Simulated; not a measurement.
# Cu2Sc2O4, r2SCAN: a self-consistent calculation at fixed positions

Program: an electronic-structure code (development build), plane waves with its own PAW datasets. The cell matches entry 4000162 of the Crystallography Open Database, at 1.012 times its volume per atom.

## Input

Lengths are in Å, energies in eV and positions fractional. Keys for the starting density, mixing and convergence are left out.

```yaml
crystal:
  lattice:
    - [3.23067385, 0.0, 0.0]
    - [-1.61533692, 2.79784266, 0.0]
    - [0.0, 0.0, 11.44920615]
  atoms:
    - { symbol: Cu, position: [0.3333, 0.6667, 0.25] }
    - { symbol: Cu, position: [0.6666, 0.3333, 0.75] }
    - { symbol: Sc, position: [0.0, 0.0, 0.0] }
    - { symbol: Sc, position: [0.0, 0.0, 0.5] }
    - { symbol: O, position: [0.3333, 0.6667, 0.08953] }
    - { symbol: O, position: [0.6666, 0.3333, 0.58953] }
    - { symbol: O, position: [0.3333, 0.6667, 0.41047] }
    - { symbol: O, position: [0.6667, 0.3334, 0.91047] }
kpoints:
  mp_grid: { grid: [6, 6, 2], shift: [0.0, 0.0, 0.5] }
magnetization:
  spin_polarized: true
scf:
  occupations: { method: fermi_dirac }
hamiltonian:
  pseudopotentials: { kind: paw }
  xc: r2scan
basis:
  ecutwfc: 500
```

## Result

- Free energy: -19828.3454 eV per cell, -2478.5432 eV per atom (its zero depends on the PAW datasets)
- Energy extrapolated to zero smearing: -19828.3454 eV per cell
- Valence electrons: 84
- k-points at the start of the run: 36
- Spin: collinear, with every site's spin moment under 0.01 μB

Electrons near each atom are the smooth valence density's integral over a sphere (radii in Å: Cu 1.40, Sc 1.40, O 0.95). The spheres may overlap, only waves up to 11 Å⁻¹ are summed, and the values aren't ionic charges.

| Atom | Electrons |
|---|---|
| Cu 1 | 18.98 |
| Cu 2 | 18.98 |
| Sc 3 | 9.88 |
| Sc 4 | 9.88 |
| O 5 | 5.80 |
| O 6 | 5.80 |
| O 7 | 5.80 |
| O 8 | 5.80 |

Long-wave Fourier components of the smooth valence density, as its integral over the cell times exp(-iG·r), in electrons:

| h k l | d, Å | Re | Im |
|---|---|---|---|
| 0 0 2 | 5.725 | -7.15 | 0.00 |
| 0 0 4 | 2.862 | 29.7 | 0.00 |
| 1 0 0 | 2.798 | -11.0 | -0.01 |
| 1 -1 0 | 2.798 | -11.0 | -0.01 |
| 0 1 0 | 2.798 | -11.0 | 0.00 |
| 1 0 1 | 2.718 | -31.8 | -0.01 |
| 1 0 -1 | 2.718 | 31.8 | 0.01 |
| 1 -1 1 | 2.718 | 31.8 | 0.01 |
| 1 -1 -1 | 2.718 | -31.8 | -0.01 |
| 0 1 1 | 2.718 | 31.8 | 0.00 |
| 0 1 -1 | 2.718 | -31.8 | 0.00 |
| 1 0 2 | 2.514 | 20.5 | 0.01 |
| 1 0 -2 | 2.514 | 20.5 | 0.00 |
| 1 -1 2 | 2.514 | 20.5 | 0.00 |

This state isn't known to be the ground state.
